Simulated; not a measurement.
# Rh2B2Ba, r2SCAN: a self-consistent calculation at fixed positions

Program: an electronic-structure code (development build), plane waves with its own PAW datasets. The cell is a known structure type with other elements put in, at an estimated volume. It was generated, and needn't be a real material.

## Input

Lengths are in Å, energies in eV and positions fractional. Keys for the starting density, mixing and convergence are left out.

```yaml
crystal:
  lattice:
    - [0.0, 3.894833, 0.0]
    - [3.894833, 0.0, 0.0]
    - [1.947417, 1.947417, -5.645281]
  atoms:
    - { symbol: Rh, position: [0.75, 0.25, 0.5] }
    - { symbol: Rh, position: [0.25, 0.75, 0.5] }
    - { symbol: B, position: [0.375, 0.375, 0.25] }
    - { symbol: B, position: [0.625, 0.625, 0.75] }
    - { symbol: Ba, position: [0.0, 0.0, 0.0] }
kpoints:
  mp_grid: { grid: [5, 5, 3], shift: [0.0, 0.0, 0.5] }
magnetization:
  spin_polarized: false
scf:
  occupations: { method: fermi_dirac }
  lower_state_search: "off"
hamiltonian:
  pseudopotentials: { kind: paw }
  xc: r2scan
basis:
  ecutwfc: 500
```

## Result

- Free energy: -19107.9060 eV per cell, -3821.5812 eV per atom (its zero depends on the PAW datasets)
- Energy extrapolated to zero smearing: -19107.8512 eV per cell
- Valence electrons: 50
- k-points at the start of the run: 24
- Spin: not polarised

Electrons near each atom are the smooth valence density's integral over a sphere (radii in Å: Rh 1.40, B 1.15, Ba 1.40). The spheres may overlap, only waves up to 11 Å⁻¹ are summed, and the values aren't ionic charges.

| Atom | Electrons |
|---|---|
| Rh 1 | 16.24 |
| Rh 2 | 16.24 |
| B 3 | 2.43 |
| B 4 | 2.43 |
| Ba 5 | 7.44 |

Long-wave Fourier components of the smooth valence density, as its integral over the cell times exp(-iG·r), in electrons:

| h k l | d, Å | Re | Im |
|---|---|---|---|
| 0 0 1 | 5.645 | -22.5 | 0.00 |
| 0 1 0 | 3.682 | 2.24 | 0.00 |
| 1 0 0 | 3.682 | 2.24 | 0.00 |
| 0 1 1 | 3.682 | 2.24 | 0.00 |
| 1 0 1 | 3.682 | 2.24 | 0.00 |
| 0 0 2 | 2.823 | 20.8 | 0.00 |
| 1 -1 0 | 2.754 | -14.7 | 0.00 |
| 1 1 1 | 2.754 | -14.7 | 0.00 |
| 0 1 -1 | 2.706 | 4.24 | 0.00 |
| 0 1 2 | 2.706 | 4.24 | 0.00 |
| 1 0 2 | 2.706 | 4.24 | 0.00 |
| 1 0 -1 | 2.706 | 4.24 | 0.00 |
| 1 -1 1 | 2.475 | 19.9 | 0.00 |
| 1 1 0 | 2.475 | 19.9 | 0.00 |

This state isn't known to be the ground state.
